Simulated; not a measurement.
# FeAlF5, r2SCAN: a self-consistent calculation at fixed positions

Program: an electronic-structure code (development build), plane waves with its own PAW datasets. The cell is strained, with displaced atoms. It was generated, and needn't be a real material.

## Input

Lengths are in Å, energies in eV and positions fractional. Keys for the starting density, mixing and convergence are left out.

```yaml
crystal:
  lattice:
    - [-0.021507, -0.028355, 3.585975]
    - [3.759591, -3.18276, 1.795253]
    - [3.725011, 3.11559, -1.840165]
  atoms:
    - { symbol: Fe, position: [0.000946, 0.005227, 0.998369] }
    - { symbol: Al, position: [0.002383, 0.492101, 0.489325] }
    - { symbol: F, position: [0.992939, 0.74804, 0.73374] }
    - { symbol: F, position: [0.003261, 0.259436, 0.247841] }
    - { symbol: F, position: [0.488761, 0.503005, 0.488827] }
    - { symbol: F, position: [0.724057, 0.798276, 0.221083] }
    - { symbol: F, position: [0.279632, 0.206607, 0.784676] }
kpoints:
  mp_grid: { grid: [6, 4, 4], shift: [0.0, 0.0, 0.0] }
magnetization:
  spin_polarized: false
scf:
  occupations: { method: gaussian, width: 0.0102 }
  lower_state_search: "off"
hamiltonian:
  pseudopotentials: { kind: paw }
  xc: r2scan
basis:
  ecutwfc: 500
```

## Result

- Free energy: -9080.2963 eV per cell, -1297.1852 eV per atom (its zero depends on the PAW datasets)
- Energy extrapolated to zero smearing: -9080.2963 eV per cell
- Valence electrons: 54
- k-points at the start of the run: 52
- Spin: not polarised

Electrons near each atom are the smooth valence density's integral over a sphere (radii in Å: Fe 1.40, Al 1.40, F 0.96). The spheres may overlap, only waves up to 11 Å⁻¹ are summed, and the values aren't ionic charges.

| Atom | Electrons |
|---|---|
| Fe 1 | 15.36 |
| Al 2 | 4.54 |
| F 3 | 6.79 |
| F 4 | 6.83 |
| F 5 | 6.86 |
| F 6 | 6.77 |
| F 7 | 6.77 |

Long-wave Fourier components of the smooth valence density, as its integral over the cell times exp(-iG·r), in electrons:

| h k l | d, Å | Re | Im |
|---|---|---|---|
| 0 1 0 | 4.849 | 9.01 | -0.39 |
| 0 0 1 | 4.763 | 7.80 | -0.46 |
| 0 1 1 | 3.742 | 19.0 | -0.69 |
| 1 0 -1 | 3.249 | 5.44 | -0.21 |
| 1 1 0 | 3.218 | 4.84 | 0.15 |
| 0 1 -1 | 3.134 | 18.9 | -1.95 |
| 1 1 -1 | 3.134 | 14.1 | -1.24 |
| 1 0 0 | 3.091 | 15.6 | -0.32 |
| 0 2 0 | 2.424 | -2.83 | -0.12 |
| 1 -1 -1 | 2.406 | -6.82 | 0.22 |
| 1 0 -2 | 2.405 | -6.40 | 0.98 |
| 1 2 0 | 2.401 | -8.02 | -0.39 |
| 0 0 2 | 2.382 | -3.49 | 0.11 |
| 1 1 1 | 2.361 | -4.98 | -1.24 |

This state isn't known to be the ground state.
